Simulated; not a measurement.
# Tl4Ca2O8, PBE: a self-consistent calculation at fixed positions

Program: an electronic-structure code (development build), plane waves with its own PAW datasets. The cell is strained, with displaced atoms. It was generated, and needn't be a real material.

## Input

Lengths are in Å, energies in eV and positions fractional. Keys for the starting density, mixing and convergence are left out.

```yaml
crystal:
  lattice:
    - [3.415474, -0.011029, 0.029117]
    - [1.726015, -5.559003, -0.02764]
    - [-0.09175, -0.080239, -10.878154]
  atoms:
    - { symbol: Tl, position: [0.379491, 0.244428, 0.911768] }
    - { symbol: Tl, position: [0.626023, 0.731937, 0.418943] }
    - { symbol: Tl, position: [0.623052, 0.728825, 0.076175] }
    - { symbol: Tl, position: [0.337297, 0.278525, 0.580502] }
    - { symbol: Ca, position: [0.103418, 0.765158, 0.751684] }
    - { symbol: Ca, position: [0.887159, 0.236307, 0.261426] }
    - { symbol: O, position: [0.289684, 0.406125, 0.374726] }
    - { symbol: O, position: [0.682995, 0.604492, 0.889758] }
    - { symbol: O, position: [0.668244, 0.581432, 0.632122] }
    - { symbol: O, position: [0.29259, 0.465976, 0.13401] }
    - { symbol: O, position: [0.01934, 0.028688, 0.987758] }
    - { symbol: O, position: [0.920186, 0.021146, 0.498451] }
    - { symbol: O, position: [0.384451, 0.092776, 0.755038] }
    - { symbol: O, position: [0.578095, 0.930375, 0.253822] }
kpoints:
  mp_grid: { grid: [6, 3, 2], shift: [0.5, 0.5, 0.0] }
magnetization:
  spin_polarized: false
scf:
  occupations: { method: fermi_dirac }
  lower_state_search: "off"
hamiltonian:
  pseudopotentials: { kind: paw }
  xc: pbe
basis:
  ecutwfc: 420
```

## Result

- Free energy: -53946.3326 eV per cell, -3853.3095 eV per atom (its zero depends on the PAW datasets)
- Energy extrapolated to zero smearing: -53946.3209 eV per cell
- Valence electrons: 120
- k-points at the start of the run: 18
- Spin: not polarised

Electrons near each atom are the smooth valence density's integral over a sphere (radii in Å: Tl 1.40, Ca 1.40, O 0.95). The spheres may overlap, only waves up to 11 Å⁻¹ are summed, and the values aren't ionic charges.

| Atom | Electrons |
|---|---|
| Tl 1 | 11.46 |
| Tl 2 | 11.19 |
| Tl 3 | 11.26 |
| Tl 4 | 11.22 |
| Ca 5 | 8.52 |
| Ca 6 | 8.56 |
| O 7 | 5.54 |
| O 8 | 5.55 |
| O 9 | 5.53 |
| O 10 | 5.53 |
| O 11 | 5.56 |
| O 12 | 5.51 |
| O 13 | 5.71 |
| O 14 | 5.60 |

Long-wave Fourier components of the smooth valence density, as its integral over the cell times exp(-iG·r), in electrons:

| h k l | d, Å | Re | Im |
|---|---|---|---|
| 0 0 1 | 10.876 | -0.32 | 0.70 |
| 0 1 0 | 5.553 | -1.26 | -0.59 |
| 0 0 2 | 5.438 | 5.42 | 3.68 |
| 0 1 1 | 4.976 | 3.24 | 4.07 |
| 0 1 -1 | 4.916 | -1.08 | 1.17 |
| 0 1 2 | 3.915 | 0.74 | 4.84 |
| 0 1 -2 | 3.856 | -4.18 | -3.77 |
| 0 0 3 | 3.625 | 1.51 | 1.93 |
| 1 1 0 | 3.270 | -14.5 | -1.64 |
| 1 0 0 | 3.258 | -16.0 | -0.63 |
| 1 1 -1 | 3.142 | 5.50 | -2.41 |
| 1 0 -1 | 3.139 | -11.8 | -1.62 |
| 1 1 1 | 3.122 | -4.05 | -3.92 |
| 1 0 1 | 3.103 | 9.68 | -1.12 |

This state isn't known to be the ground state.
